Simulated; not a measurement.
# ScAg, r2SCAN: a self-consistent calculation at fixed positions

Program: an electronic-structure code (development build), plane waves with its own PAW datasets. The cell is a known structure type with other elements put in, then strained and with its atoms displaced. It was generated, and needn't be a real material.

## Input

Lengths are in Å, energies in eV and positions fractional. Keys for the starting density, mixing and convergence are left out.

```yaml
crystal:
  lattice:
    - [3.185764, 0.044564, 0.037812]
    - [0.044564, 3.426164, 0.033151]
    - [0.037812, 0.033151, 3.455714]
  atoms:
    - { symbol: Sc, position: [0.487046, 0.47722, 0.479965] }
    - { symbol: Ag, position: [0.048986, 0.00053, 0.037867] }
kpoints:
  mp_grid: { grid: [6, 5, 5], shift: [0.5, 0.5, 0.5] }
magnetization:
  spin_polarized: false
scf:
  occupations: { method: fermi_dirac }
  lower_state_search: "off"
hamiltonian:
  pseudopotentials: { kind: paw }
  xc: r2scan
basis:
  ecutwfc: 500
```

## Result

- Free energy: -9744.8568 eV per cell, -4872.4284 eV per atom (its zero depends on the PAW datasets)
- Energy extrapolated to zero smearing: -9744.8307 eV per cell
- Valence electrons: 30
- k-points at the start of the run: 75
- Spin: not polarised

Electrons near each atom are the smooth valence density's integral over a sphere (radii in Å: Sc 1.40, Ag 1.40). The spheres may overlap, only waves up to 11 Å⁻¹ are summed, and the values aren't ionic charges.

| Atom | Electrons |
|---|---|
| Sc 1 | 9.54 |
| Ag 2 | 18.29 |

Long-wave Fourier components of the smooth valence density, as the integral over the cell of the density times exp(-iG·r), in electrons:

| h k l | d, Å | Re | Im |
|---|---|---|---|
| 0 0 1 | 3.455 | 6.52 | -4.18 |
| 0 1 0 | 3.425 | 6.91 | -1.05 |
| 1 0 0 | 3.184 | 6.02 | -4.55 |
| 0 1 1 | 2.455 | 15.2 | -1.16 |
| 0 1 -1 | 2.410 | 15.2 | 2.50 |
| 1 0 1 | 2.368 | 13.6 | -4.27 |
| 1 1 0 | 2.364 | 14.5 | -2.01 |
| 1 0 -1 | 2.316 | 14.8 | -0.91 |
| 1 -1 0 | 2.302 | 14.3 | -3.26 |
| 1 1 1 | 1.978 | 3.09 | -5.64 |
| 1 1 -1 | 1.924 | 3.90 | -0.95 |
| 1 -1 1 | 1.919 | 2.77 | -4.26 |
| 1 -1 -1 | 1.912 | 3.91 | 0.20 |
| 0 0 2 | 1.727 | 8.99 | -2.24 |

This state isn't known to be the ground state.
